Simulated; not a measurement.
# NbRb2F6, r2SCAN: a self-consistent calculation at fixed positions

Program: an electronic-structure code (development build), plane waves with its own PAW datasets. The cell is a known structure type with other elements put in, at an estimated volume. It was generated, and needn't be a real material.

## Input

Lengths are in Å, energies in eV and positions fractional. Keys for the starting density, mixing and convergence are left out.

```yaml
crystal:
  lattice:
    - [0.0, 4.31541499, 4.31541499]
    - [4.31541499, 0.0, 4.31541499]
    - [4.31541499, 4.31541499, 0.0]
  atoms:
    - { symbol: Nb, position: [0.0, 0.0, 0.0], spin: 1.0 }
    - { symbol: Rb, position: [0.25, 0.25, 0.25] }
    - { symbol: Rb, position: [0.75, 0.75, 0.75] }
    - { symbol: F, position: [0.771304731, 0.228695269, 0.228695269] }
    - { symbol: F, position: [0.228695269, 0.771304731, 0.771304731] }
    - { symbol: F, position: [0.228695269, 0.771304731, 0.228695269] }
    - { symbol: F, position: [0.771304731, 0.228695269, 0.771304731] }
    - { symbol: F, position: [0.228695269, 0.228695269, 0.771304731] }
    - { symbol: F, position: [0.771304731, 0.771304731, 0.228695269] }
kpoints:
  mp_grid: { grid: [4, 4, 4], shift: [0.0, 0.0, 0.0] }
magnetization:
  spin_polarized: true
scf:
  occupations: { method: gaussian, width: 0.0152 }
hamiltonian:
  pseudopotentials: { kind: paw }
  xc: r2scan
basis:
  ecutwfc: 500
```

## Result

- Free energy: -15989.6864 eV per cell, -1776.6318 eV per atom (its zero depends on the PAW datasets)
- Energy extrapolated to zero smearing: -15989.6864 eV per cell
- Valence electrons: 73
- k-points at the start of the run: 36 (the crystal's symmetry wasn't imposed)
- Spin: collinear
- Total spin moment of the cell: about 1.0 μB

Electrons near each atom are the smooth valence density's integral over a sphere (radii in Å: Nb 1.40, Rb 1.40, F 0.96). The spheres may overlap, only waves up to 11 Å⁻¹ are summed, and the values aren't ionic charges. The spin moments are the program's own, from other spheres that don't overlap.

| Atom | Electrons | Spin moment, μB |
|---|---|---|
| Nb 1 | 11.95 | 0.48 |
| Rb 2 | 7.45 | 0.00 |
| Rb 3 | 7.45 | 0.00 |
| F 4 | 6.75 | 0.01 |
| F 5 | 6.75 | 0.01 |
| F 6 | 6.76 | 0.03 |
| F 7 | 6.76 | 0.03 |
| F 8 | 6.75 | 0.01 |
| F 9 | 6.75 | 0.01 |

Long-wave Fourier components of the smooth valence density, as its integral over the cell times exp(-iG·r), in electrons:

| h k l | d, Å | Re | Im |
|---|---|---|---|
| 0 0 1 | 4.983 | 14.8 | 0.00 |
| 0 1 0 | 4.983 | 14.7 | 0.00 |
| 1 0 0 | 4.983 | 14.8 | 0.00 |
| 1 1 1 | 4.983 | 14.7 | 0.00 |
| 0 1 1 | 4.315 | 10.3 | 0.00 |
| 1 0 1 | 4.315 | 10.1 | 0.00 |
| 1 1 0 | 4.315 | 10.3 | 0.00 |
| 0 1 -1 | 3.051 | 4.96 | 0.00 |
| 1 0 -1 | 3.051 | 5.15 | 0.00 |
| 1 1 2 | 3.051 | 4.96 | 0.00 |
| 1 2 1 | 3.051 | 4.88 | 0.00 |
| 1 -1 0 | 3.051 | 4.96 | 0.00 |
| 2 1 1 | 3.051 | 4.96 | 0.00 |
| 0 1 2 | 2.602 | 4.50 | 0.00 |

This state isn't known to be the ground state.
